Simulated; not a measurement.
# Cm2As2, r2SCAN: a self-consistent calculation at fixed positions

Program: an electronic-structure code (development build), plane waves with its own PAW datasets. The cell is a known structure type with other elements put in, at an estimated volume. It was generated, and needn't be a real material.

## Input

Lengths are in Å, energies in eV and positions fractional. Keys for the starting density, mixing and convergence are left out.

```yaml
crystal:
  lattice:
    - [5.99569581, 2.99784791, 2.99784791]
    - [2.99784791, 5.99569581, 2.99784791]
    - [2.99784791, 2.99784791, 5.99569581]
  atoms:
    - { symbol: Cm, position: [0.0, 0.0, 0.0], spin: 7.0 }
    - { symbol: Cm, position: [0.5, 0.5, 0.5], spin: 7.0 }
    - { symbol: As, position: [0.25, 0.25, 0.25] }
    - { symbol: As, position: [0.75, 0.75, 0.75] }
kpoints:
  mp_grid: { grid: [5, 5, 5], shift: [0.5, 0.5, 0.5] }
magnetization:
  spin_polarized: true
scf:
  occupations: { method: fermi_dirac, width: 0.0693 }
hamiltonian:
  pseudopotentials: { kind: paw }
  xc: r2scan
basis:
  ecutwfc: 500
```

## Result

- Free energy: -42134.3869 eV per cell, -10533.5967 eV per atom (its zero depends on the PAW datasets)
- Energy extrapolated to zero smearing: -42134.3839 eV per cell
- Valence electrons: 66
- k-points at the start of the run: 19
- Spin: collinear
- Total spin moment of the cell: about 14.0 μB

Electrons near each atom are the smooth valence density's integral over a sphere (radii in Å: Cm 1.40, As 1.40). The spheres may overlap, only waves up to 11 Å⁻¹ are summed, and the values aren't ionic charges. The spin moments are the program's own, from other spheres that don't overlap.

| Atom | Electrons | Spin moment, μB |
|---|---|---|
| Cm 1 | 15.26 | 6.82 |
| Cm 2 | 15.26 | 6.82 |
| As 3 | 14.28 | -0.11 |
| As 4 | 14.28 | -0.11 |

Long-wave Fourier components of the smooth valence density, as its integral over the cell times exp(-iG·r), in electrons:

| h k l | d, Å | Re | Im |
|---|---|---|---|
| 2 2 2 | 3.462 | -0.45 | 0.00 |
| 1 0 1 | 3.462 | -0.46 | 0.00 |
| 0 1 1 | 3.462 | -0.46 | 0.00 |
| 1 1 0 | 3.462 | -0.46 | 0.00 |
| 2 1 1 | 2.998 | 39.3 | 0.00 |
| 1 1 2 | 2.998 | 39.3 | 0.00 |
| 1 2 1 | 2.998 | 39.3 | 0.00 |
| 3 3 2 | 2.120 | 27.2 | 0.00 |
| 3 2 3 | 2.120 | 27.2 | 0.00 |
| 2 3 3 | 2.120 | 27.2 | 0.00 |
| 1 0 -1 | 2.120 | 27.2 | 0.00 |
| 1 -1 0 | 2.120 | 27.2 | 0.00 |
| 0 1 -1 | 2.120 | 27.2 | 0.00 |
| 4 3 3 | 1.808 | -3.63 | 0.00 |

This state isn't known to be the ground state. An open f shell has many self-consistent states, and a run often ends in a higher one.
